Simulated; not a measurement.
# O2Na, a composed functional: a self-consistent calculation at fixed positions

Program: an electronic-structure code (development build), plane waves with its own PAW datasets. The cell is a crystal's, with a point defect. It was generated, and needn't be a real material.

## Input

Lengths are in Å, energies in eV and positions fractional. Keys for the starting density, mixing and convergence are left out.

```yaml
crystal:
  lattice:
    - [1.636409, 2.844247, 0.009187]
    - [-1.703939, 2.883235, 0.005455]
    - [0.028636, -1.895281, 5.55876]
  atoms:
    - { symbol: O, position: [0.307584, 0.241779, 0.733261] }
    - { symbol: O, position: [0.661946, 0.766652, 0.190209] }
    - { symbol: Na, position: [0.510457, 0.499307, 0.482711] }
kpoints:
  mp_grid: { grid: [6, 6, 3], shift: [0.5, 0.5, 0.0] }
magnetization:
  spin_polarized: false
scf:
  occupations: { method: fermi_dirac }
  lower_state_search: "off"
hamiltonian:
  pseudopotentials: { kind: paw }
  xc: { exchange: { rpw86: 0.43, slater: 0.57 }, correlation: pbe }
basis:
  ecutwfc: 420
```

## Result

- Free energy: -2580.5422 eV per cell, -860.1807 eV per atom (its zero depends on the PAW datasets)
- Energy extrapolated to zero smearing: -2580.3692 eV per cell
- Valence electrons: 21
- k-points at the start of the run: 54
- Spin: not polarised

Electrons near each atom are the smooth valence density's integral over a sphere (radii in Å: O 0.95, Na 1.40). The spheres may overlap, only waves up to 11 Å⁻¹ are summed, and the values aren't ionic charges.

| Atom | Electrons |
|---|---|
| O 1 | 5.16 |
| O 2 | 5.12 |
| Na 3 | 8.39 |

Long-wave Fourier components of the smooth valence density, as the integral over the cell of the density times exp(-iG·r), in electrons:

| h k l | d, Å | Re | Im |
|---|---|---|---|
| 0 0 1 | 5.564 | -6.38 | -0.47 |
| 0 1 0 | 2.872 | -5.87 | -0.07 |
| 1 1 -1 | 2.820 | -4.42 | 0.78 |
| 1 0 0 | 2.817 | -10.1 | 0.07 |
| 0 0 2 | 2.782 | -0.60 | -2.21 |
| 0 1 -1 | 2.751 | -1.15 | 1.39 |
| 1 1 0 | 2.712 | -0.97 | -0.90 |
| 1 0 -1 | 2.698 | -1.10 | -0.02 |
| 0 1 1 | 2.390 | 12.8 | 2.17 |
| 1 0 1 | 2.362 | 11.4 | 2.17 |
| 1 1 -2 | 2.355 | 12.0 | -4.38 |
| 0 1 -2 | 2.195 | -7.39 | 2.24 |
| 1 1 1 | 2.179 | -8.56 | -1.21 |
| 1 0 -2 | 2.165 | -4.27 | 1.13 |

This state isn't known to be the ground state.
